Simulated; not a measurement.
# In3La, a composed functional: a self-consistent calculation at fixed positions

Program: an electronic-structure code (development build), plane waves with its own PAW datasets. The cell is a known structure type with other elements put in, at an estimated volume. It was generated, and needn't be a real material.

## Input

Lengths are in Å, energies in eV and positions fractional. Keys for the starting density, mixing and convergence are left out.

```yaml
crystal:
  lattice:
    - [4.765668, 0.0, 0.0]
    - [0.0, 4.765668, 0.0]
    - [0.0, 0.0, 4.765668]
  atoms:
    - { symbol: In, position: [0.0, 0.5, 0.5] }
    - { symbol: In, position: [0.5, 0.0, 0.5] }
    - { symbol: In, position: [0.5, 0.5, 0.0] }
    - { symbol: La, position: [0.0, 0.0, 0.0] }
kpoints:
  mp_grid: { grid: [4, 4, 4], shift: [0.0, 0.0, 0.0] }
magnetization:
  spin_polarized: false
scf:
  occupations: { method: cold, width: 0.0441 }
  lower_state_search: "off"
hamiltonian:
  pseudopotentials: { kind: paw }
  xc: { exchange: rpw86, correlation: pbe }
basis:
  ecutwfc: 420
```

## Result

- Free energy: -23246.8527 eV per cell, -5811.7132 eV per atom (its zero depends on the PAW datasets)
- Energy extrapolated to zero smearing: -23246.8514 eV per cell
- Valence electrons: 50
- k-points at the start of the run: 10
- Spin: not polarised

Electrons near each atom are the smooth valence density's integral over a sphere (radii in Å: In 1.40, La 1.40). The spheres may overlap, only waves up to 11 Å⁻¹ are summed, and the values aren't ionic charges.

| Atom | Electrons |
|---|---|
| In 1 | 11.47 |
| In 2 | 11.47 |
| In 3 | 11.47 |
| La 4 | 8.25 |

Long-wave Fourier components of the smooth valence density, as its integral over the cell times exp(-iG·r), in electrons:

| h k l | d, Å | Re | Im |
|---|---|---|---|
| 0 0 1 | 4.766 | -3.14 | 0.00 |
| 0 1 0 | 4.766 | -3.14 | 0.00 |
| 1 0 0 | 4.766 | -3.14 | 0.00 |
| 0 1 1 | 3.370 | -3.61 | 0.00 |
| 0 1 -1 | 3.370 | -3.61 | 0.00 |
| 1 0 1 | 3.370 | -3.61 | 0.00 |
| 1 0 -1 | 3.370 | -3.61 | 0.00 |
| 1 1 0 | 3.370 | -3.61 | 0.00 |
| 1 -1 0 | 3.370 | -3.61 | 0.00 |
| 1 1 1 | 2.752 | 24.2 | 0.00 |
| 1 1 -1 | 2.752 | 24.2 | 0.00 |
| 1 -1 1 | 2.752 | 24.2 | 0.00 |
| 1 -1 -1 | 2.752 | 24.2 | 0.00 |
| 0 0 2 | 2.383 | 20.3 | 0.00 |

This state isn't known to be the ground state.
